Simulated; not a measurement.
# Mo2O8Cl2Ni2, PBE +U: a self-consistent calculation at fixed positions

Program: an electronic-structure code (development build), plane waves with its own PAW datasets. The cell is a known structure type with other elements put in, at an estimated volume. It was generated, and needn't be a real material.

## Input

Lengths are in Å, energies in eV and positions fractional. Keys for the starting density, mixing and convergence are left out.

```yaml
crystal:
  lattice:
    - [6.67710655, 0.0, 0.0]
    - [0.0, 6.67710655, 0.0]
    - [0.0, 0.0, 5.08276681]
  atoms:
    - { symbol: Mo, position: [0.75, 0.25, 0.0], spin: 2.0 }
    - { symbol: Mo, position: [0.25, 0.75, 0.0], spin: 2.0 }
    - { symbol: O, position: [0.25, 0.9608, 0.2067] }
    - { symbol: O, position: [0.5392, 0.25, 0.2067] }
    - { symbol: O, position: [0.25, 0.5392, 0.2067] }
    - { symbol: O, position: [0.9608, 0.25, 0.2067] }
    - { symbol: O, position: [0.75, 0.0392, 0.7933] }
    - { symbol: O, position: [0.0392, 0.75, 0.7933] }
    - { symbol: O, position: [0.75, 0.4608, 0.7933] }
    - { symbol: O, position: [0.4608, 0.75, 0.7933] }
    - { symbol: Cl, position: [0.25, 0.25, 0.7091] }
    - { symbol: Cl, position: [0.75, 0.75, 0.2909] }
    - { symbol: Ni, position: [0.25, 0.25, 0.2704], spin: -2.0 }
    - { symbol: Ni, position: [0.75, 0.75, 0.7296], spin: -2.0 }
kpoints:
  mp_grid: { grid: [3, 3, 4], shift: [0.0, 0.0, 0.5] }
magnetization:
  spin_polarized: true
scf:
  occupations: { method: fermi_dirac }
hamiltonian:
  pseudopotentials: { kind: paw }
  xc: pbe
  hubbard:
    projectors: all-electron-ortho-atomic
    sites: [{ species: Ni, l: d, u_eff: 2.52 }]
basis:
  ecutwfc: 420
```

## Result

- Free energy: -28285.9758 eV per cell, -2020.4268 eV per atom (its zero depends on the PAW datasets)
- Energy extrapolated to zero smearing: -28285.8032 eV per cell
- Valence electrons: 126
- k-points at the start of the run: 6
- Spin: collinear
- Total spin moment of the cell: about -3.4 μB

Electrons near each atom are the smooth valence density's integral over a sphere (radii in Å: Mo 1.40, O 0.95, Cl 1.28, Ni 1.38). The spheres may overlap, only waves up to 11 Å⁻¹ are summed, and the values aren't ionic charges. The spin moments are the program's own, from other spheres that don't overlap.

| Atom | Electrons | Spin moment, μB |
|---|---|---|
| Mo 1 | 14.50 | -0.03 |
| Mo 2 | 14.50 | -0.03 |
| O 3 | 5.73 | 0.00 |
| O 4 | 5.73 | 0.00 |
| O 5 | 5.73 | 0.00 |
| O 6 | 5.73 | 0.00 |
| O 7 | 5.73 | 0.00 |
| O 8 | 5.73 | 0.00 |
| O 9 | 5.73 | 0.00 |
| O 10 | 5.73 | 0.00 |
| Cl 11 | 6.17 | -0.18 |
| Cl 12 | 6.17 | -0.18 |
| Ni 13 | 17.82 | -1.33 |
| Ni 14 | 17.82 | -1.33 |

Long-wave Fourier components of the smooth valence density, as its integral over the cell times exp(-iG·r), in electrons:

| h k l | d, Å | Re | Im |
|---|---|---|---|
| 0 0 1 | 5.083 | 26.2 | 0.00 |
| 1 1 0 | 4.721 | -10.5 | 0.00 |
| 1 -1 0 | 4.721 | 10.5 | 0.00 |
| 0 1 1 | 4.044 | -35.3 | 0.00 |
| 0 1 -1 | 4.044 | 35.3 | 0.00 |
| 1 0 1 | 4.044 | -35.3 | 0.00 |
| 1 0 -1 | 4.044 | 35.3 | 0.00 |
| 1 1 1 | 3.459 | 25.3 | 0.00 |
| 1 1 -1 | 3.459 | 25.3 | 0.00 |
| 1 -1 1 | 3.459 | -25.3 | 0.00 |
| 1 -1 -1 | 3.459 | -25.3 | 0.00 |
| 0 2 0 | 3.339 | -54.5 | 0.00 |
| 2 0 0 | 3.339 | -54.5 | 0.00 |
| 0 2 1 | 2.790 | -9.49 | 0.00 |

This state isn't known to be the ground state.
